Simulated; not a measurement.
# Ni2Na4O4, PBE +U: a self-consistent calculation at fixed positions

Program: an electronic-structure code (development build), plane waves with its own PAW datasets. The cell matches entry 1528248 of the Crystallography Open Database, at 1.047 times its volume per atom.

## Input

Lengths are in Å, energies in eV and positions fractional. Keys for the starting density, mixing and convergence are left out.

```yaml
crystal:
  lattice:
    - [2.863752, 0.0, 0.0]
    - [1.431876, -5.148661, 0.0]
    - [0.0, 0.0, -8.408465]
  atoms:
    - { symbol: Ni, position: [0.1219, 0.7562, 0.0], spin: 2.0 }
    - { symbol: Ni, position: [0.8781, 0.2438, 0.5], spin: 2.0 }
    - { symbol: Na, position: [0.3944, 0.2112, 0.1526] }
    - { symbol: Na, position: [0.6056, 0.7888, 0.6526] }
    - { symbol: Na, position: [0.1479, 0.7042, 0.3306] }
    - { symbol: Na, position: [0.8521, 0.2958, 0.8306] }
    - { symbol: O, position: [0.4799, 0.0402, 0.4099] }
    - { symbol: O, position: [0.5201, 0.9598, 0.9099] }
    - { symbol: O, position: [0.2795, 0.441, 0.5922] }
    - { symbol: O, position: [0.7205, 0.559, 0.0922] }
kpoints:
  mp_grid: { grid: [6, 4, 2], shift: [0.0, 0.0, 0.5] }
magnetization:
  spin_polarized: true
scf:
  occupations: { method: fermi_dirac }
hamiltonian:
  pseudopotentials: { kind: paw }
  xc: pbe
  hubbard:
    sites: [{ species: Ni, l: d, u_eff: 4.24 }]
    projectors: all-electron-ortho-atomic
basis:
  ecutwfc: 420
```

## Result

- Free energy: -19893.8103 eV per cell, -1989.3810 eV per atom (its zero depends on the PAW datasets)
- Energy extrapolated to zero smearing: -19893.8103 eV per cell
- Valence electrons: 96
- k-points at the start of the run: 14
- Spin: collinear, with every site's spin moment under 0.01 μB

Electrons near each atom are the smooth valence density's integral over a sphere (radii in Å: Ni 1.38, Na 1.40, O 0.95). The spheres may overlap, only waves up to 11 Å⁻¹ are summed, and the values aren't ionic charges.

| Atom | Electrons |
|---|---|
| Ni 1 | 18.24 |
| Ni 2 | 18.24 |
| Na 3 | 8.46 |
| Na 4 | 8.46 |
| Na 5 | 8.40 |
| Na 6 | 8.40 |
| O 7 | 5.64 |
| O 8 | 5.64 |
| O 9 | 5.64 |
| O 10 | 5.64 |

Long-wave Fourier components of the smooth valence density, as its integral over the cell times exp(-iG·r), in electrons:

| h k l | d, Å | Re | Im |
|---|---|---|---|
| 0 1 0 | 5.149 | 1.01 | 0.00 |
| 0 1 1 | 4.391 | 1.38 | 21.0 |
| 0 1 -1 | 4.391 | -1.38 | 21.0 |
| 0 0 2 | 4.204 | 26.4 | -1.49 |
| 0 1 2 | 3.256 | 2.39 | 10.0 |
| 0 1 -2 | 3.256 | 2.39 | -10.0 |
| 1 0 0 | 2.759 | 6.27 | 0.00 |
| 1 1 0 | 2.759 | 6.27 | 0.00 |
| 1 0 1 | 2.622 | -11.2 | -9.59 |
| 1 0 -1 | 2.622 | 11.2 | -9.59 |
| 1 1 1 | 2.622 | 11.2 | 9.59 |
| 1 1 -1 | 2.622 | -11.2 | 9.59 |
| 0 2 0 | 2.574 | -33.4 | 0.00 |
| 0 1 3 | 2.462 | -2.88 | 46.4 |

This state isn't known to be the ground state.
